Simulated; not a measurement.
# H8BrClN4Zn, a composed functional: a self-consistent calculation at fixed positions

Program: an electronic-structure code (development build), plane waves with its own PAW datasets. The cell is a crystal's, with a point defect. It was generated, and needn't be a real material.

## Input

Lengths are in Å, energies in eV and positions fractional. Keys for the starting density, mixing and convergence are left out.

```yaml
crystal:
  lattice:
    - [4.561294, 4.03652, -0.021235]
    - [4.554485, -4.028791, -0.039671]
    - [1.14821, -0.008312, -4.061464]
  atoms:
    - { symbol: H, position: [0.300899, 0.007176, 0.474153] }
    - { symbol: H, position: [0.038587, 0.670201, 0.517669] }
    - { symbol: H, position: [0.662472, 0.016447, 0.579659] }
    - { symbol: H, position: [0.973357, 0.319531, 0.450136] }
    - { symbol: Br, position: [0.31587, 0.28256, 0.030091] }
    - { symbol: Cl, position: [0.732201, 0.706958, 0.023789] }
    - { symbol: "N", position: [0.242401, 0.851481, 0.61388] }
    - { symbol: "N", position: [0.147829, 0.772202, 0.351447] }
    - { symbol: "N", position: [0.736951, 0.177761, 0.374176] }
    - { symbol: "N", position: [0.851266, 0.21292, 0.615324] }
    - { symbol: H, position: [0.371053, 0.741578, 0.692341] }
    - { symbol: H, position: [0.286061, 0.620463, 0.360938] }
    - { symbol: H, position: [0.620992, 0.289061, 0.315506] }
    - { symbol: H, position: [0.703259, 0.372107, 0.698234] }
    - { symbol: Zn, position: [0.00081, 0.974651, 0.976208] }
kpoints:
  mp_grid: { grid: [3, 3, 5], shift: [0.0, 0.0, 0.0] }
magnetization:
  spin_polarized: false
scf:
  occupations: { method: fermi_dirac, width: 0.0546 }
  lower_state_search: "off"
hamiltonian:
  pseudopotentials: { kind: paw }
  xc: { exchange: { slater: 0.36, rpw86: 0.64 }, correlation: lda }
basis:
  ecutwfc: 420
```

## Result

- Free energy: -8901.0265 eV per cell, -593.4018 eV per atom (its zero depends on the PAW datasets)
- Energy extrapolated to zero smearing: -8901.0265 eV per cell
- Valence electrons: 54
- k-points at the start of the run: 23
- Spin: not polarised

Electrons near each atom are the smooth valence density's integral over a sphere (radii in Å: H 0.66, Br 1.40, Cl 1.28, N 1.02, Zn 1.40). The spheres may overlap, only waves up to 11 Å⁻¹ are summed, and the values aren't ionic charges.

| Atom | Electrons |
|---|---|
| H 1 | 0.89 |
| H 2 | 0.97 |
| H 3 | 0.68 |
| H 4 | 0.87 |
| Br 5 | 6.11 |
| Cl 6 | 6.23 |
| N 7 | 5.37 |
| N 8 | 5.25 |
| N 9 | 5.45 |
| N 10 | 5.31 |
| H 11 | 0.94 |
| H 12 | 0.73 |
| H 13 | 1.10 |
| H 14 | 0.62 |
| Zn 15 | 11.37 |

Long-wave Fourier components of the smooth valence density, as its integral over the cell times exp(-iG·r), in electrons:

| h k l | d, Å | Re | Im |
|---|---|---|---|
| 1 0 0 | 5.941 | 12.3 | 0.56 |
| 0 1 0 | 5.923 | 13.7 | 1.34 |
| 1 1 0 | 4.378 | 16.9 | 2.48 |
| 0 0 1 | 4.054 | 3.77 | -0.71 |
| 1 -1 0 | 4.033 | 3.20 | -4.23 |
| 0 1 1 | 3.692 | 3.17 | 4.98 |
| 1 0 1 | 3.682 | 4.16 | 2.42 |
| 1 1 1 | 3.500 | -1.29 | 4.07 |
| 1 0 -1 | 3.092 | 3.70 | -0.47 |
| 0 1 -1 | 3.081 | 2.99 | 0.28 |
| 2 0 0 | 2.970 | -6.23 | 0.05 |
| 0 2 0 | 2.962 | -7.50 | 1.95 |
| 1 -1 -1 | 2.865 | 23.5 | -3.15 |
| 1 -1 1 | 2.852 | 20.9 | -1.09 |

This state isn't known to be the ground state.
